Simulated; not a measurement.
# La2NiO4, r2SCAN: a self-consistent calculation at fixed positions

Program: an electronic-structure code (development build), plane waves with its own PAW datasets. The cell is strained, with displaced atoms. It was generated, and needn't be a real material.

## Input

Lengths are in Å, energies in eV and positions fractional. Keys for the starting density, mixing and convergence are left out.

```yaml
crystal:
  lattice:
    - [0.08173, 4.00198, 0.064223]
    - [4.058439, 0.08173, 0.042642]
    - [2.000083, 1.936426, -6.487327]
  atoms:
    - { symbol: La, position: [0.37093, 0.378888, 0.276129] }
    - { symbol: La, position: [0.689261, 0.630836, 0.714737] }
    - { symbol: Ni, position: [0.991626, 0.957397, 0.021131] }
    - { symbol: O, position: [0.492643, 0.965675, 0.003071] }
    - { symbol: O, position: [0.001751, 0.542656, 0.996841] }
    - { symbol: O, position: [0.165251, 0.17344, 0.651003] }
    - { symbol: O, position: [0.846775, 0.825027, 0.331788] }
kpoints:
  mp_grid: { grid: [5, 5, 3], shift: [0.0, 0.0, 0.0] }
magnetization:
  spin_polarized: false
scf:
  occupations: { method: gaussian, width: 0.0252 }
  lower_state_search: "off"
hamiltonian:
  pseudopotentials: { kind: paw }
  xc: r2scan
basis:
  ecutwfc: 500
```

## Result

- Free energy: -20656.7501 eV per cell, -2950.9643 eV per atom (its zero depends on the PAW datasets)
- Energy extrapolated to zero smearing: -20656.7495 eV per cell
- Valence electrons: 64
- k-points at the start of the run: 38
- Spin: not polarised

Electrons near each atom are the smooth valence density's integral over a sphere (radii in Å: La 1.40, Ni 1.38, O 0.95). The spheres may overlap, only waves up to 11 Å⁻¹ are summed, and the values aren't ionic charges.

| Atom | Electrons |
|---|---|
| La 1 | 8.08 |
| La 2 | 8.04 |
| Ni 3 | 18.27 |
| O 4 | 5.67 |
| O 5 | 5.73 |
| O 6 | 5.58 |
| O 7 | 5.62 |

Long-wave Fourier components of the smooth valence density, as its integral over the cell times exp(-iG·r), in electrons:

| h k l | d, Å | Re | Im |
|---|---|---|---|
| 0 0 1 | 6.537 | 18.7 | -2.64 |
| 0 1 0 | 3.896 | 11.2 | 6.68 |
| 1 0 0 | 3.857 | 14.5 | 1.41 |
| 0 1 1 | 3.851 | 13.7 | 4.61 |
| 1 0 1 | 3.790 | 11.2 | 0.10 |
| 0 0 2 | 3.269 | 10.7 | -4.60 |
| 0 1 -1 | 2.999 | 10.0 | 7.67 |
| 1 0 -1 | 2.994 | 11.4 | 1.27 |
| 0 1 2 | 2.939 | 11.6 | 1.01 |
| 1 1 1 | 2.906 | 20.9 | 1.29 |
| 1 0 2 | 2.901 | 10.3 | -4.14 |
| 1 -1 0 | 2.792 | 19.8 | -4.60 |
| 1 1 0 | 2.693 | -1.66 | 4.55 |
| 1 1 2 | 2.619 | -1.19 | 0.54 |

This state isn't known to be the ground state.
